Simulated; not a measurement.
# TmNiSb, PBE: a self-consistent calculation at fixed positions

Program: an electronic-structure code (development build), plane waves with its own PAW datasets. The cell is strained, with displaced atoms. It was generated, and needn't be a real material.

## Input

Lengths are in Å, energies in eV and positions fractional. Keys for the starting density, mixing and convergence are left out.

```yaml
crystal:
  lattice:
    - [0.141476, 3.026619, 3.059762]
    - [3.240883, 0.056389, 3.14485]
    - [3.207366, 3.07819, 0.089905]
  atoms:
    - { symbol: Tm, position: [0.52954, 0.457097, 0.53819] }
    - { symbol: Ni, position: [0.256917, 0.297658, 0.252952] }
    - { symbol: Sb, position: [0.018739, 0.991438, 0.038297] }
kpoints:
  mp_grid: { grid: [5, 5, 5], shift: [0.0, 0.0, 0.5] }
magnetization:
  spin_polarized: false
scf:
  occupations: { method: fermi_dirac }
  lower_state_search: "off"
hamiltonian:
  pseudopotentials: { kind: paw }
  xc: pbe
basis:
  ecutwfc: 420
```

## Result

- Free energy: -25237.1886 eV per cell, -8412.3962 eV per atom (its zero depends on the PAW datasets)
- Energy extrapolated to zero smearing: -25236.9787 eV per cell
- Valence electrons: 56
- k-points at the start of the run: 63
- Spin: not polarised

Electrons near each atom are the smooth valence density's integral over a sphere (radii in Å: Tm 1.40, Ni 1.38, Sb 1.40). The spheres may overlap, only waves up to 11 Å⁻¹ are summed, and the values aren't ionic charges.

| Atom | Electrons |
|---|---|
| Tm 1 | 21.17 |
| Ni 2 | 17.99 |
| Sb 3 | 13.37 |

Long-wave Fourier components of the smooth valence density, as its integral over the cell times exp(-iG·r), in electrons:

| h k l | d, Å | Re | Im |
|---|---|---|---|
| 1 1 1 | 3.661 | -2.15 | 13.5 |
| 0 1 0 | 3.574 | -10.9 | -18.1 |
| 0 0 1 | 3.525 | -7.17 | -13.0 |
| 1 0 0 | 3.447 | -7.48 | -12.5 |
| 0 1 1 | 3.148 | 12.0 | 3.13 |
| 1 1 0 | 3.054 | 11.9 | 5.39 |
| 1 0 1 | 3.023 | 9.12 | -8.84 |
| 1 2 1 | 2.256 | 28.4 | -7.26 |
| 1 1 2 | 2.220 | 27.9 | -12.5 |
| 2 1 1 | 2.148 | 27.6 | -11.1 |
| 0 1 -1 | 2.148 | 27.5 | 4.80 |
| 1 -1 0 | 2.143 | 28.1 | -3.71 |
| 1 0 -1 | 2.133 | 29.5 | 1.16 |
| 1 2 2 | 1.936 | -12.6 | -9.08 |

This state isn't known to be the ground state.
